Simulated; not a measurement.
# B2Te3, HSE06: a self-consistent calculation at fixed positions

Program: an electronic-structure code (development build), plane waves with its own PAW datasets. The cell is a known structure type with other elements put in, at an estimated volume. It was generated, and needn't be a real material.

## Input

Lengths are in Å, energies in eV and positions fractional. Keys for the starting density, mixing and convergence are left out.

```yaml
crystal:
  lattice:
    - [3.771366, 0.0, 0.0]
    - [-1.885683, 3.266101, 0.0]
    - [-1.885683, 1.0887, 8.861974]
  atoms:
    - { symbol: B, position: [0.6, 0.4, 0.8] }
    - { symbol: B, position: [0.4, 0.6, 0.2] }
    - { symbol: Te, position: [0.789, 0.211, 0.367] }
    - { symbol: Te, position: [0.211, 0.789, 0.633] }
    - { symbol: Te, position: [0.0, 0.0, 0.0] }
kpoints:
  mp_grid: { grid: [3, 3, 1], shift: [0, 0, 0] }
magnetization:
  spin_polarized: false
scf:
  occupations: { method: fermi_dirac, width: 0.0148 }
hamiltonian:
  pseudopotentials: { kind: paw }
  xc: hse06
basis:
  ecutwfc: 420
```

## Result

The hybrid ran on the mesh above. Its free energy and density were then corrected to a 6×6×2 mesh, by adding the change that a PBE run showed between the two meshes.

- Free energy: -21259.5157 eV per cell, -4251.9031 eV per atom (its zero depends on the PAW datasets)
- Valence electrons: 54
- k-points at the start of the run: 4
- Spin: not polarised

Electrons near each atom are the smooth valence density's integral over a sphere (radii in Å: B 1.15, Te 1.40). The spheres may overlap, only waves up to 11 Å⁻¹ are summed, and the values aren't ionic charges.

| Atom | Electrons |
|---|---|
| B 1 | 2.20 |
| B 2 | 2.20 |
| Te 3 | 13.97 |
| Te 4 | 13.97 |
| Te 5 | 13.86 |

Long-wave Fourier components of the smooth valence density, as its integral over the cell times exp(-iG·r), in electrons:

| h k l | d, Å | Re | Im |
|---|---|---|---|
| 0 0 1 | 8.862 | -3.38 | 0.00 |
| 0 0 2 | 4.431 | 6.41 | 0.00 |
| 0 1 0 | 3.242 | 12.5 | 0.00 |
| 1 0 0 | 3.242 | 12.5 | 0.00 |
| 1 -1 -1 | 3.242 | 12.5 | 0.00 |
| 0 1 1 | 3.172 | -6.65 | 0.00 |
| 1 -1 0 | 3.172 | -6.63 | 0.00 |
| 1 0 -1 | 3.172 | -6.65 | 0.00 |
| 0 0 3 | 2.954 | 22.1 | 0.00 |
| 0 1 -1 | 2.931 | 17.4 | 0.00 |
| 1 -1 -2 | 2.931 | 17.4 | 0.00 |
| 1 0 1 | 2.931 | 17.4 | 0.00 |
| 1 -1 1 | 2.783 | 27.2 | 0.00 |
| 0 1 2 | 2.783 | 27.2 | 0.00 |

This state isn't known to be the ground state.
